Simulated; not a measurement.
# Br6C2H2, r2SCAN: a self-consistent calculation at fixed positions

Program: an electronic-structure code (development build), plane waves with its own PAW datasets. The cell is strained, with displaced atoms. It was generated, and needn't be a real material.

## Input

Lengths are in Å, energies in eV and positions fractional. Keys for the starting density, mixing and convergence are left out.

```yaml
crystal:
  lattice:
    - [3.208368, 5.451649, -0.083566]
    - [-3.158895, 5.423086, -0.087106]
    - [0.004078, -0.113532, 7.188182]
  atoms:
    - { symbol: Br, position: [0.711102, 0.934006, 0.986895] }
    - { symbol: Br, position: [0.064669, 0.625224, 0.513358] }
    - { symbol: Br, position: [0.353599, 0.699248, 0.994023] }
    - { symbol: Br, position: [0.305649, 0.05079, 0.499901] }
    - { symbol: Br, position: [0.955615, 0.359785, 0.01071] }
    - { symbol: Br, position: [0.652576, 0.300267, 0.513795] }
    - { symbol: C, position: [0.672798, 0.664208, 0.078084] }
    - { symbol: C, position: [0.318583, 0.342962, 0.585478] }
    - { symbol: H, position: [0.667226, 0.659631, 0.236949] }
    - { symbol: H, position: [0.348057, 0.33981, 0.734781] }
kpoints:
  mp_grid: { grid: [3, 4, 3], shift: [0.5, 0.5, 0.0] }
magnetization:
  spin_polarized: false
scf:
  occupations: { method: fermi_dirac, width: 0.0563 }
  lower_state_search: "off"
hamiltonian:
  pseudopotentials: { kind: paw }
  xc: r2scan
basis:
  ecutwfc: 500
```

## Result

- Free energy: -17291.6267 eV per cell, -1729.1627 eV per atom (its zero depends on the PAW datasets)
- Energy extrapolated to zero smearing: -17291.6267 eV per cell
- Valence electrons: 52
- k-points at the start of the run: 18
- Spin: not polarised

Electrons near each atom are the smooth valence density's integral over a sphere (radii in Å: Br 1.40, C 1.06, H 0.66). The spheres may overlap, only waves up to 11 Å⁻¹ are summed, and the values aren't ionic charges.

| Atom | Electrons |
|---|---|
| Br 1 | 6.15 |
| Br 2 | 6.35 |
| Br 3 | 6.11 |
| Br 4 | 6.15 |
| Br 5 | 6.18 |
| Br 6 | 6.08 |
| C 7 | 3.92 |
| C 8 | 4.09 |
| H 9 | 0.80 |
| H 10 | 0.88 |

Long-wave Fourier components of the smooth valence density, as its integral over the cell times exp(-iG·r), in electrons:

| h k l | d, Å | Re | Im |
|---|---|---|---|
| 0 0 1 | 7.186 | 0.08 | 1.47 |
| 1 0 0 | 5.516 | -3.22 | -0.37 |
| 0 1 0 | 5.472 | -4.90 | 0.14 |
| 1 1 0 | 5.435 | -4.57 | -0.08 |
| 1 0 -1 | 4.407 | -3.08 | 9.50 |
| 1 1 -1 | 4.402 | 4.56 | -8.78 |
| 0 1 -1 | 4.390 | -3.00 | 9.72 |
| 1 0 1 | 4.344 | 3.89 | 8.56 |
| 0 1 1 | 4.318 | 3.32 | 9.52 |
| 1 1 1 | 4.271 | -4.82 | -8.06 |
| 0 0 2 | 3.593 | 22.9 | -5.81 |
| 1 -1 0 | 3.183 | -2.91 | 0.83 |
| 2 1 0 | 3.162 | -3.08 | 0.43 |
| 1 2 0 | 3.137 | -2.08 | -0.49 |

This state isn't known to be the ground state.
